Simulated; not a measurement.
# GaPd2Br2, r2SCAN: a self-consistent calculation at fixed positions

Program: an electronic-structure code (development build), plane waves with its own PAW datasets. The cell is a known structure type with other elements put in, then strained and with its atoms displaced. It was generated, and needn't be a real material.

## Input

Lengths are in Å, energies in eV and positions fractional. Keys for the starting density, mixing and convergence are left out.

```yaml
crystal:
  lattice:
    - [4.251272, 4.255905, 0.005047]
    - [4.217275, -4.221907, -0.007193]
    - [0.001037, -0.005913, -4.105501]
  atoms:
    - { symbol: Ga, position: [0.000379, 0.996391, 0.022286] }
    - { symbol: Pd, position: [0.246435, 0.75031, 0.999861] }
    - { symbol: Pd, position: [0.761618, 0.256587, 0.002493] }
    - { symbol: Br, position: [0.241668, 0.240663, 0.488281] }
    - { symbol: Br, position: [0.770488, 0.778096, 0.49653] }
kpoints:
  mp_grid: { grid: [3, 3, 5], shift: [0.0, 0.0, 0.0] }
magnetization:
  spin_polarized: false
scf:
  occupations: { method: fermi_dirac }
  lower_state_search: "off"
hamiltonian:
  pseudopotentials: { kind: paw }
  xc: r2scan
basis:
  ecutwfc: 500
```

## Result

- Free energy: -23345.1378 eV per cell, -4669.0276 eV per atom (its zero depends on the PAW datasets)
- Energy extrapolated to zero smearing: -23345.0897 eV per cell
- Valence electrons: 63
- k-points at the start of the run: 23
- Spin: not polarised

Electrons near each atom are the smooth valence density's integral over a sphere (radii in Å: Ga 1.40, Pd 1.40, Br 1.40). The spheres may overlap, only waves up to 11 Å⁻¹ are summed, and the values aren't ionic charges.

| Atom | Electrons |
|---|---|
| Ga 1 | 12.73 |
| Pd 2 | 17.21 |
| Pd 3 | 17.17 |
| Br 4 | 5.97 |
| Br 5 | 5.99 |

Long-wave Fourier components of the smooth valence density, as its integral over the cell times exp(-iG·r), in electrons:

| h k l | d, Å | Re | Im |
|---|---|---|---|
| 1 0 0 | 6.016 | 14.2 | -0.14 |
| 0 1 0 | 5.967 | 12.3 | 0.17 |
| 1 -1 0 | 4.239 | -9.13 | 0.02 |
| 1 1 0 | 4.234 | 30.1 | -0.26 |
| 0 0 1 | 4.106 | 29.7 | -2.09 |
| 1 0 -1 | 3.394 | 10.3 | 1.31 |
| 1 0 1 | 3.388 | 10.3 | -1.41 |
| 0 1 1 | 3.386 | 8.01 | -1.08 |
| 0 1 -1 | 3.378 | 8.72 | 1.60 |
| 2 0 0 | 3.008 | -19.9 | 1.56 |
| 0 2 0 | 2.984 | -19.7 | 2.06 |
| 1 -1 -1 | 2.953 | -19.8 | 1.08 |
| 1 1 1 | 2.948 | 37.4 | -2.59 |
| 1 1 -1 | 2.947 | 37.3 | -0.26 |

This state isn't known to be the ground state.
